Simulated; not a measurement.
# F2Cu2Sr2Te2, LDA: a self-consistent calculation at fixed positions

Program: an electronic-structure code (development build), plane waves with its own PAW datasets. The cell is a known structure type with other elements put in, at an estimated volume. It was generated, and needn't be a real material.

## Input

Lengths are in Å, energies in eV and positions fractional. Keys for the starting density, mixing and convergence are left out.

```yaml
crystal:
  lattice:
    - [4.22505523, 0.0, 0.0]
    - [0.0, 4.22505523, 0.0]
    - [0.0, 0.0, 9.17578654]
  atoms:
    - { symbol: F, position: [0.75, 0.25, 0.0] }
    - { symbol: F, position: [0.25, 0.75, 0.0] }
    - { symbol: Cu, position: [0.75, 0.25, 0.5], spin: 1, spin_axis: [-0.64153, 0.67248, -0.36908] }
    - { symbol: Cu, position: [0.25, 0.75, 0.5], spin: 1, spin_axis: [0.52295, -0.42772, 0.73728] }
    - { symbol: Sr, position: [0.25, 0.25, 0.16395] }
    - { symbol: Sr, position: [0.75, 0.75, 0.83605] }
    - { symbol: Te, position: [0.25, 0.25, 0.67113] }
    - { symbol: Te, position: [0.75, 0.75, 0.32887] }
kpoints:
  mp_grid: { grid: [4, 4, 2], shift: [0.0, 0.0, 0.0] }
magnetization:
  noncollinear: true
  spin_orbit: false
scf:
  occupations: { method: methfessel_paxton, width: 0.0136 }
hamiltonian:
  pseudopotentials: { kind: paw }
  xc: lda
basis:
  ecutwfc: 420
```

## Result

- Free energy: -35251.6345 eV per cell, -4406.4543 eV per atom (its zero depends on the PAW datasets)
- Energy extrapolated to zero smearing: -35251.6345 eV per cell
- Valence electrons: 104
- k-points at the start of the run: 12
- Spin: spinor wavefunctions, with every site's spin moment under 0.01 μB

Electrons near each atom are the smooth valence density's integral over a sphere (radii in Å: F 0.96, Cu 1.40, Sr 1.40, Te 1.40). The spheres may overlap, only waves up to 11 Å⁻¹ are summed, and the values aren't ionic charges.

| Atom | Electrons |
|---|---|
| F 1 | 6.66 |
| F 2 | 6.66 |
| Cu 3 | 18.54 |
| Cu 4 | 18.54 |
| Sr 5 | 8.03 |
| Sr 6 | 8.03 |
| Te 7 | 14.35 |
| Te 8 | 14.35 |

Long-wave Fourier components of the smooth valence density, as its integral over the cell times exp(-iG·r), in electrons:

| h k l | d, Å | Re | Im |
|---|---|---|---|
| 0 0 1 | 9.176 | -28.1 | 0.00 |
| 0 0 2 | 4.588 | 26.3 | 0.00 |
| 0 1 1 | 3.838 | 9.83 | 0.00 |
| 0 1 -1 | 3.838 | -9.83 | 0.00 |
| 1 0 1 | 3.838 | 9.83 | 0.00 |
| 1 0 -1 | 3.838 | -9.83 | 0.00 |
| 0 1 2 | 3.108 | -24.7 | 0.00 |
| 0 1 -2 | 3.108 | 24.7 | 0.00 |
| 1 0 2 | 3.108 | -24.7 | 0.00 |
| 1 0 -2 | 3.108 | 24.7 | 0.00 |
| 0 0 3 | 3.059 | -8.61 | 0.00 |
| 1 1 0 | 2.988 | 12.2 | 0.00 |
| 1 -1 0 | 2.988 | -12.2 | 0.00 |
| 1 1 1 | 2.841 | -13.7 | 0.00 |

This state isn't known to be the ground state.
